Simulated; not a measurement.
# Na2Li2As2, PBE: a self-consistent calculation at fixed positions

Program: an electronic-structure code (development build), plane waves with its own PAW datasets. The cell is a known structure type with other elements put in, then strained and with its atoms displaced. It was generated, and needn't be a real material.

## Input

Lengths are in Å, energies in eV and positions fractional. Keys for the starting density, mixing and convergence are left out.

```yaml
crystal:
  lattice:
    - [4.036829, -0.06728, -0.035758]
    - [-2.076681, 3.460132, -0.016147]
    - [-0.083759, -0.092032, 9.33442]
  atoms:
    - { symbol: Na, position: [0.998887, 0.015909, 0.982822] }
    - { symbol: Na, position: [0.017553, 0.032821, 0.496459] }
    - { symbol: Li, position: [0.311449, 0.651978, 0.75656] }
    - { symbol: Li, position: [0.658533, 0.32221, 0.240081] }
    - { symbol: As, position: [0.348894, 0.68495, 0.251146] }
    - { symbol: As, position: [0.69234, 0.339236, 0.759439] }
kpoints:
  mp_grid: { grid: [5, 5, 2], shift: [0.0, 0.0, 0.0] }
magnetization:
  spin_polarized: false
scf:
  occupations: { method: fermi_dirac }
  lower_state_search: "off"
hamiltonian:
  pseudopotentials: { kind: paw }
  xc: pbe
basis:
  ecutwfc: 420
```

## Result

- Free energy: -13095.4881 eV per cell, -2182.5813 eV per atom (its zero depends on the PAW datasets)
- Energy extrapolated to zero smearing: -13095.4114 eV per cell
- Valence electrons: 54
- k-points at the start of the run: 26
- Spin: not polarised

Electrons near each atom are the smooth valence density's integral over a sphere (radii in Å: Na 1.40, Li 1.40, As 1.40). The spheres may overlap, only waves up to 11 Å⁻¹ are summed, and the values aren't ionic charges.

| Atom | Electrons |
|---|---|
| Na 1 | 8.25 |
| Na 2 | 8.21 |
| Li 3 | 3.29 |
| Li 4 | 3.21 |
| As 5 | 13.97 |
| As 6 | 14.00 |

Long-wave Fourier components of the smooth valence density, as its integral over the cell times exp(-iG·r), in electrons:

| h k l | d, Å | Re | Im |
|---|---|---|---|
| 0 0 1 | 9.332 | 0.99 | 0.72 |
| 0 0 2 | 4.666 | -14.7 | 3.58 |
| 1 -1 0 | 3.529 | -0.52 | 2.06 |
| 1 0 0 | 3.426 | 1.92 | 0.44 |
| 0 1 0 | 3.425 | 1.66 | -1.54 |
| 1 -1 -1 | 3.307 | -14.9 | -0.12 |
| 1 -1 1 | 3.295 | 13.8 | -0.95 |
| 1 0 -1 | 3.243 | 14.9 | -1.89 |
| 0 1 -1 | 3.236 | -15.7 | 1.22 |
| 0 1 1 | 3.194 | 14.9 | -1.03 |
| 1 0 1 | 3.190 | -15.2 | 4.79 |
| 0 0 3 | 3.111 | -2.52 | 1.83 |
| 1 -1 -2 | 2.822 | 25.0 | -0.25 |
| 1 -1 2 | 2.807 | 25.5 | 1.63 |

This state isn't known to be the ground state.
